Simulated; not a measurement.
# LiInO2, r2SCAN: a self-consistent calculation at fixed positions

Program: an electronic-structure code (development build), plane waves with its own PAW datasets. The cell is a known structure type with other elements put in, at an estimated volume. It was generated, and needn't be a real material.

## Input

Lengths are in Å, energies in eV and positions fractional. Keys for the starting density, mixing and convergence are left out.

```yaml
crystal:
  lattice:
    - [1.503614, 2.604334, 0.0]
    - [-1.503614, 2.604334, 0.0]
    - [0.0, -1.736219, 5.088833]
  atoms:
    - { symbol: Li, position: [0.0, 0.0, 0.0] }
    - { symbol: In, position: [0.5, 0.5, 0.5] }
    - { symbol: O, position: [0.2375, 0.2375, 0.7125] }
    - { symbol: O, position: [0.7625, 0.7625, 0.2875] }
kpoints:
  mp_grid: { grid: [7, 7, 4], shift: [0.0, 0.0, 0.0] }
magnetization:
  spin_polarized: false
scf:
  occupations: { method: methfessel_paxton, width: 0.2129 }
  lower_state_search: "off"
hamiltonian:
  pseudopotentials: { kind: paw }
  xc: r2scan
basis:
  ecutwfc: 500
```

## Result

- Free energy: -6955.7208 eV per cell, -1738.9302 eV per atom (its zero depends on the PAW datasets)
- Energy extrapolated to zero smearing: -6955.7208 eV per cell
- Valence electrons: 28
- k-points at the start of the run: 60
- Spin: not polarised

Electrons near each atom are the smooth valence density's integral over a sphere (radii in Å: Li 1.40, In 1.40, O 0.95). The spheres may overlap, only waves up to 11 Å⁻¹ are summed, and the values aren't ionic charges.

| Atom | Electrons |
|---|---|
| Li 1 | 2.85 |
| In 2 | 12.36 |
| O 3 | 5.86 |
| O 4 | 5.86 |

Long-wave Fourier components of the smooth valence density, as the integral over the cell of the density times exp(-iG·r), in electrons:

| h k l | d, Å | Re | Im |
|---|---|---|---|
| 0 0 1 | 5.089 | -10.5 | 0.00 |
| 0 1 0 | 2.567 | -4.22 | 0.00 |
| 1 0 0 | 2.567 | -4.22 | 0.00 |
| 1 1 -1 | 2.567 | -4.22 | 0.00 |
| 0 0 2 | 2.544 | 1.01 | 0.00 |
| 0 1 -1 | 2.465 | 0.19 | 0.00 |
| 1 0 -1 | 2.465 | 0.19 | 0.00 |
| 1 1 0 | 2.465 | 0.19 | 0.00 |
| 0 1 1 | 2.151 | 13.4 | 0.00 |
| 1 1 -2 | 2.151 | 13.4 | 0.00 |
| 1 0 1 | 2.151 | 13.4 | 0.00 |
| 0 1 -2 | 1.982 | -1.01 | 0.00 |
| 1 1 1 | 1.982 | -1.01 | 0.00 |
| 1 0 -2 | 1.982 | -1.01 | 0.00 |

This state isn't known to be the ground state.
